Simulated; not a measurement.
# Ba2CuHO6, BLYP +U: a self-consistent calculation at fixed positions

Program: an electronic-structure code (development build), plane waves with its own PAW datasets. The cell is a known structure type with other elements put in, then strained and with its atoms displaced. It was generated, and needn't be a real material.

## Input

Lengths are in Å, energies in eV and positions fractional. Keys for the starting density, mixing and convergence are left out.

```yaml
crystal:
  lattice:
    - [-0.062781, 5.410342, -0.055199]
    - [5.184171, -0.062781, -0.159271]
    - [2.684299, 2.716618, -4.614606]
  atoms:
    - { symbol: Ba, position: [0.750625, 0.243592, 0.503904] }
    - { symbol: Ba, position: [0.246974, 0.746751, 0.50394] }
    - { symbol: Cu, position: [0.01878, 0.007803, 0.994416] }
    - { symbol: H, position: [0.504121, 0.509227, 0.985802] }
    - { symbol: O, position: [0.236806, 0.279514, 0.997774] }
    - { symbol: O, position: [0.270358, 0.769216, 0.997724] }
    - { symbol: O, position: [0.777212, 0.733717, 0.980579] }
    - { symbol: O, position: [0.734798, 0.22798, 0.010328] }
    - { symbol: O, position: [0.275113, 0.268389, 0.444475] }
    - { symbol: O, position: [0.714199, 0.717543, 0.563931] }
  symmetry: { detect: false, time_reversal: true }
kpoints:
  mp_grid: { grid: [4, 4, 4], shift: [0.0, 0.0, 0.5] }
magnetization:
  spin_polarized: true
scf:
  occupations: { method: methfessel_paxton, width: 0.0212 }
  lower_state_search: "off"
hamiltonian:
  pseudopotentials: { kind: paw }
  xc: blyp
  hubbard: { projectors: atomic, sites: [{ species: Cu, l: d, u_eff: 1.75 }] }
basis:
  ecutwfc: 420
```

## Result

- Free energy: -21995.1351 eV per cell, -2199.5135 eV per atom (its zero depends on the PAW datasets)
- Energy extrapolated to zero smearing: -21995.1351 eV per cell
- Valence electrons: 76
- k-points at the start of the run: 32
- Spin: collinear
- Total spin moment of the cell: about 4.0 μB

Electrons near each atom are the smooth valence density's integral over a sphere (radii in Å: Ba 1.40, Cu 1.40, H 0.66, O 0.95). The spheres may overlap, only waves up to 11 Å⁻¹ are summed, and the values aren't ionic charges. The spin moments are the program's own, from other spheres that don't overlap.

| Atom | Electrons | Spin moment, μB |
|---|---|---|
| Ba 1 | 7.42 | 0.01 |
| Ba 2 | 7.44 | 0.02 |
| Cu 3 | 19.38 | 0.09 |
| H 4 | 0.34 | -0.06 |
| O 5 | 5.48 | 0.49 |
| O 6 | 5.47 | 0.49 |
| O 7 | 5.43 | 0.57 |
| O 8 | 5.44 | 0.56 |
| O 9 | 5.45 | 0.75 |
| O 10 | 5.45 | 0.66 |

Eigenvalues of the Hubbard occupation matrices (spin up; spin down):

- Cu 3 3d: 0.76 0.99 1.00 1.00 1.00; 0.84 0.94 0.97 0.98 0.99

Long-wave Fourier components of the smooth valence density, as its integral over the cell times exp(-iG·r), in electrons:

| h k l | d, Å | Re | Im |
|---|---|---|---|
| 1 0 1 | 4.679 | 13.8 | -1.37 |
| 0 1 1 | 4.605 | 12.3 | -0.36 |
| 1 0 0 | 4.594 | 14.0 | -2.04 |
| 0 0 1 | 4.501 | 16.4 | 1.64 |
| 0 1 0 | 4.378 | 14.0 | -0.75 |
| 1 -1 0 | 3.786 | 16.0 | -0.72 |
| 1 1 1 | 3.695 | 16.2 | -1.81 |
| 1 -1 -1 | 2.939 | 12.7 | -2.21 |
| 1 1 2 | 2.937 | 13.1 | -2.55 |
| 1 -1 1 | 2.858 | 12.4 | 0.56 |
| 1 1 0 | 2.780 | 11.8 | -2.09 |
| 2 0 1 | 2.704 | 11.5 | -1.82 |
| 0 1 2 | 2.664 | 16.2 | -0.02 |
| 1 0 2 | 2.647 | 17.4 | -0.78 |

This state isn't known to be the ground state.
